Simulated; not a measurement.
# SnTl2As2S6, a composed functional: a self-consistent calculation at fixed positions

Program: an electronic-structure code (development build), plane waves with its own PAW datasets. The cell is strained, with displaced atoms. It was generated, and needn't be a real material.

## Input

Lengths are in Å, energies in eV and positions fractional. Keys for the starting density, mixing and convergence are left out.

```yaml
crystal:
  lattice:
    - [6.731396, -0.058495, -0.148738]
    - [-3.416356, 6.072774, -0.078988]
    - [-0.159515, -0.189912, 7.024098]
  atoms:
    - { symbol: Sn, position: [0.988134, 0.988418, 0.026538] }
    - { symbol: Tl, position: [0.347631, 0.654946, 0.390599] }
    - { symbol: Tl, position: [0.660312, 0.331093, 0.612064] }
    - { symbol: As, position: [0.33358, 0.653892, 0.915777] }
    - { symbol: As, position: [0.681549, 0.327043, 0.066128] }
    - { symbol: S, position: [0.211694, 0.327409, 0.781382] }
    - { symbol: S, position: [0.665898, 0.883453, 0.784278] }
    - { symbol: S, position: [0.115309, 0.778757, 0.762544] }
    - { symbol: S, position: [0.796719, 0.651505, 0.227024] }
    - { symbol: S, position: [0.328872, 0.118163, 0.233773] }
    - { symbol: S, position: [0.868505, 0.210956, 0.225075] }
kpoints:
  mp_grid: { grid: [3, 3, 3], shift: [0.0, 0.5, 0.5] }
magnetization:
  spin_polarized: false
scf:
  occupations: { method: methfessel_paxton, width: 0.0244 }
  lower_state_search: "off"
hamiltonian:
  pseudopotentials: { kind: paw }
  xc: { exchange: { pbe: 0.31, b88: 0.69 }, correlation: pbe }
basis:
  ecutwfc: 420
```

## Result

- Free energy: -44141.5355 eV per cell, -4012.8669 eV per atom (its zero depends on the PAW datasets)
- Energy extrapolated to zero smearing: -44141.5355 eV per cell
- Valence electrons: 106
- k-points at the start of the run: 14
- Spin: not polarised

Electrons near each atom are the smooth valence density's integral over a sphere (radii in Å: Sn 1.40, Tl 1.40, As 1.40, S 1.32). The spheres may overlap, only waves up to 11 Å⁻¹ are summed, and the values aren't ionic charges.

| Atom | Electrons |
|---|---|
| Sn 1 | 12.28 |
| Tl 2 | 11.13 |
| Tl 3 | 11.14 |
| As 4 | 14.25 |
| As 5 | 14.21 |
| S 6 | 5.35 |
| S 7 | 5.34 |
| S 8 | 5.25 |
| S 9 | 5.34 |
| S 10 | 5.28 |
| S 11 | 5.48 |

Long-wave Fourier components of the smooth valence density, as the integral over the cell of the density times exp(-iG·r), in electrons:

| h k l | d, Å | Re | Im |
|---|---|---|---|
| 0 0 1 | 7.012 | 23.7 | -0.54 |
| 0 1 0 | 6.036 | -9.06 | -0.74 |
| 1 -1 0 | 5.923 | -7.27 | 1.41 |
| 1 0 0 | 5.829 | -7.55 | 1.83 |
| 0 1 -1 | 4.699 | 13.1 | 1.97 |
| 1 0 -1 | 4.633 | 2.69 | 4.67 |
| 1 -1 -1 | 4.556 | 11.3 | 2.77 |
| 1 -1 1 | 4.494 | 0.49 | -0.72 |
| 0 1 1 | 4.459 | 1.78 | -2.73 |
| 1 0 1 | 4.346 | 14.8 | -0.43 |
| 0 0 2 | 3.506 | 5.41 | -1.08 |
| 1 -2 0 | 3.482 | 38.8 | -4.78 |
| 1 1 0 | 3.425 | 38.9 | 2.02 |
| 2 -1 0 | 3.363 | 38.2 | -5.36 |

This state isn't known to be the ground state.
